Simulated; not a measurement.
# AgTl2I6, a composed functional: a self-consistent calculation at fixed positions

Program: an electronic-structure code (development build), plane waves with its own PAW datasets. The cell is a known structure type with other elements put in, at an estimated volume. It was generated, and needn't be a real material.

## Input

Lengths are in Å, energies in eV and positions fractional. Keys for the starting density, mixing and convergence are left out.

```yaml
crystal:
  lattice:
    - [0.0, 5.565392, 5.565392]
    - [5.565392, 0.0, 5.565392]
    - [5.565392, 5.565392, 0.0]
  atoms:
    - { symbol: Ag, position: [0.0, 0.0, 0.0] }
    - { symbol: Tl, position: [0.25, 0.25, 0.25] }
    - { symbol: Tl, position: [0.75, 0.75, 0.75] }
    - { symbol: I, position: [0.755, 0.245, 0.245] }
    - { symbol: I, position: [0.245, 0.755, 0.245] }
    - { symbol: I, position: [0.245, 0.755, 0.755] }
    - { symbol: I, position: [0.755, 0.245, 0.755] }
    - { symbol: I, position: [0.245, 0.245, 0.755] }
    - { symbol: I, position: [0.755, 0.755, 0.245] }
kpoints:
  mp_grid: { grid: [3, 3, 3], shift: [0.0, 0.0, 0.0] }
magnetization:
  spin_polarized: false
scf:
  occupations: { method: fermi_dirac, width: 0.0185 }
  lower_state_search: "off"
hamiltonian:
  pseudopotentials: { kind: paw }
  xc: { exchange: rpw86, correlation: none }
basis:
  ecutwfc: 420
```

## Result

- Free energy: -75279.1862 eV per cell, -8364.3540 eV per atom (its zero depends on the PAW datasets)
- Energy extrapolated to zero smearing: -75279.1819 eV per cell
- Valence electrons: 147
- k-points at the start of the run: 4
- Spin: not polarised

Electrons near each atom are the smooth valence density's integral over a sphere (radii in Å: Ag 1.40, Tl 1.40, I 1.40). The spheres may overlap, only waves up to 11 Å⁻¹ are summed, and the values aren't ionic charges.

| Atom | Electrons |
|---|---|
| Ag 1 | 18.19 |
| Tl 2 | 11.06 |
| Tl 3 | 11.06 |
| I 4 | 15.04 |
| I 5 | 15.04 |
| I 6 | 15.04 |
| I 7 | 15.04 |
| I 8 | 15.04 |
| I 9 | 15.04 |

Long-wave Fourier components of the smooth valence density, as its integral over the cell times exp(-iG·r), in electrons:

| h k l | d, Å | Re | Im |
|---|---|---|---|
| 0 0 1 | 6.426 | 19.9 | 0.00 |
| 0 1 0 | 6.426 | 19.9 | 0.00 |
| 1 0 0 | 6.426 | 19.9 | 0.00 |
| 1 1 1 | 6.426 | 19.9 | 0.00 |
| 0 1 1 | 5.565 | 24.4 | 0.00 |
| 1 0 1 | 5.565 | 24.4 | 0.00 |
| 1 1 0 | 5.565 | 24.4 | 0.00 |
| 0 1 -1 | 3.935 | 7.35 | 0.00 |
| 1 0 -1 | 3.935 | 7.35 | 0.00 |
| 1 1 2 | 3.935 | 7.35 | 0.00 |
| 1 -1 0 | 3.935 | 7.35 | 0.00 |
| 1 2 1 | 3.935 | 7.35 | 0.00 |
| 2 1 1 | 3.935 | 7.35 | 0.00 |
| 0 1 2 | 3.356 | 12.8 | 0.00 |

This state isn't known to be the ground state.
